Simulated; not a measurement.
# LuH, Hartree-Fock: a self-consistent calculation at fixed positions

Program: an electronic-structure code (development build), plane waves with its own PAW datasets. The cell is a known structure type with other elements put in, then strained and with its atoms displaced. It was generated, and needn't be a real material.

## Input

Lengths are in Å, energies in eV and positions fractional. Keys for the starting density, mixing and convergence are left out.

```yaml
crystal:
  lattice:
    - [-0.007995, 2.313585, 2.281682]
    - [2.286881, 0.000342, 2.273345]
    - [2.288724, 2.307091, -0.001501]
  atoms:
    - { symbol: Lu, position: [0.005418, 0.941092, 0.97086] }
    - { symbol: H, position: [0.506128, 0.480571, 0.477175] }
kpoints:
  mp_grid: { grid: [4, 4, 4], shift: [0, 0, 0] }
magnetization:
  spin_polarized: false
scf:
  occupations: { method: fermi_dirac }
hamiltonian:
  pseudopotentials: { kind: paw }
  xc: hf
basis:
  ecutwfc: 420
```

## Result

The hybrid ran on the mesh above. Its free energy and density were then corrected to a 7×7×7 mesh, by adding the change that a PBE run showed between the two meshes.

- Free energy: -14622.6017 eV per cell, -7311.3008 eV per atom (its zero depends on the PAW datasets)
- Valence electrons: 26
- k-points at the start of the run: 36
- Spin: not polarised

Electrons near each atom are the smooth valence density's integral over a sphere (radii in Å: Lu 1.40, H 0.66). The spheres may overlap, only waves up to 11 Å⁻¹ are summed, and the values aren't ionic charges.

| Atom | Electrons |
|---|---|
| Lu 1 | 23.10 |
| H 2 | 0.73 |

Long-wave Fourier components of the smooth valence density, as its integral over the cell times exp(-iG·r), in electrons:

| h k l | d, Å | Re | Im |
|---|---|---|---|
| 1 0 0 | 2.657 | 15.2 | -0.73 |
| 0 0 1 | 2.647 | 15.0 | 2.58 |
| 1 1 1 | 2.644 | 13.0 | 7.96 |
| 0 1 0 | 2.644 | 14.2 | 5.46 |
| 1 0 1 | 2.310 | 14.6 | 2.15 |
| 0 1 1 | 2.292 | 12.7 | 7.60 |
| 1 1 0 | 2.278 | 14.0 | 4.70 |
| 1 -1 0 | 1.629 | 9.36 | -3.91 |
| 1 1 2 | 1.625 | 7.77 | 6.44 |
| 2 1 1 | 1.625 | 8.97 | 4.62 |
| 0 1 -1 | 1.620 | 9.89 | 1.80 |
| 1 0 -1 | 1.619 | 9.79 | -2.15 |
| 1 2 1 | 1.612 | 6.36 | 7.57 |
| 2 0 1 | 1.393 | 7.17 | 0.86 |

This state isn't known to be the ground state.
